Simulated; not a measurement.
# Ca2Mo2O8, PBE with spin-orbit coupling: a self-consistent calculation at fixed positions

Program: an electronic-structure code (development build), plane waves with its own PAW datasets. The cell is strained, with displaced atoms. It was generated, and needn't be a real material.

## Input

Lengths are in Å, energies in eV and positions fractional. Keys for the starting density, mixing and convergence are left out.

```yaml
crystal:
  lattice:
    - [-2.48617941, 5.2290873, 2.55355867]
    - [2.41242687, -5.19271953, 2.48602213]
    - [2.51105164, 5.20434734, -2.4764706]
  atoms:
    - { symbol: Ca, position: [0.62952888, 0.25926447, 0.86325414] }
    - { symbol: Ca, position: [0.38787764, 0.75467768, 0.14583398] }
    - { symbol: Mo, position: [0.13314373, 0.25342639, 0.37584218] }
    - { symbol: Mo, position: [0.87299359, 0.73940145, 0.6282206] }
    - { symbol: O, position: [0.17458043, 0.11621469, 0.86795876] }
    - { symbol: O, position: [0.76432546, 0.40185427, 0.5691295] }
    - { symbol: O, position: [0.83079397, 0.88219874, 0.13479497] }
    - { symbol: O, position: [0.23699969, 0.59777135, 0.43249312] }
    - { symbol: O, position: [0.04336521, 0.32119315, 0.71515389] }
    - { symbol: O, position: [0.41244894, 0.20096498, 0.21775673] }
    - { symbol: O, position: [0.95540529, 0.67048055, 0.27631487] }
    - { symbol: O, position: [0.60230827, 0.82833315, 0.78572603] }
kpoints:
  mp_grid: { grid: [4, 5, 4], shift: [0.5, 0.5, 0.5] }
magnetization:
  noncollinear: true
  spin_orbit: true
scf:
  occupations: { method: fermi_dirac, width: 0.0389 }
hamiltonian:
  pseudopotentials: { kind: paw_fr }
  xc: pbe
basis:
  ecutwfc: 420
```

## Result

- Free energy: -18090.1558 eV per cell, -1507.5130 eV per atom (its zero depends on the PAW datasets)
- Energy extrapolated to zero smearing: -18090.1558 eV per cell
- Valence electrons: 96
- k-points at the start of the run: 40
- Spin: spinor wavefunctions, with every site's spin moment under 0.01 μB

Electrons near each atom are the smooth valence density's integral over a sphere (radii in Å: Ca 1.40, Mo 1.40, O 0.95). The spheres may overlap, only waves up to 11 Å⁻¹ are summed, and the values aren't ionic charges.

| Atom | Electrons |
|---|---|
| Ca 1 | 8.84 |
| Ca 2 | 8.74 |
| Mo 3 | 15.85 |
| Mo 4 | 15.91 |
| O 5 | 6.05 |
| O 6 | 6.33 |
| O 7 | 6.06 |
| O 8 | 6.18 |
| O 9 | 5.80 |
| O 10 | 5.80 |
| O 11 | 5.76 |
| O 12 | 5.76 |

Long-wave Fourier components of the smooth valence density, as its integral over the cell times exp(-iG·r), in electrons:

| h k l | d, Å | Re | Im |
|---|---|---|---|
| 1 -1 1 | 5.216 | 1.65 | -0.94 |
| 1 0 0 | 4.564 | 10.8 | 0.68 |
| 0 1 -1 | 4.512 | 11.0 | -0.16 |
| 0 0 1 | 4.461 | -7.17 | -0.18 |
| 1 -1 0 | 4.444 | 7.34 | -0.49 |
| 1 0 -1 | 3.544 | 0.81 | 0.02 |
| 0 1 0 | 3.499 | -2.30 | -0.42 |
| 2 -1 0 | 2.941 | 27.7 | -1.73 |
| 1 0 1 | 2.925 | -27.2 | 1.61 |
| 0 1 -2 | 2.922 | -26.0 | -1.19 |
| 1 -2 1 | 2.888 | 26.5 | -1.19 |
| 2 -1 1 | 2.882 | -3.81 | -0.25 |
| 1 -1 2 | 2.847 | -8.02 | 0.15 |
| 1 -2 2 | 2.843 | -5.06 | -0.17 |

This state isn't known to be the ground state.
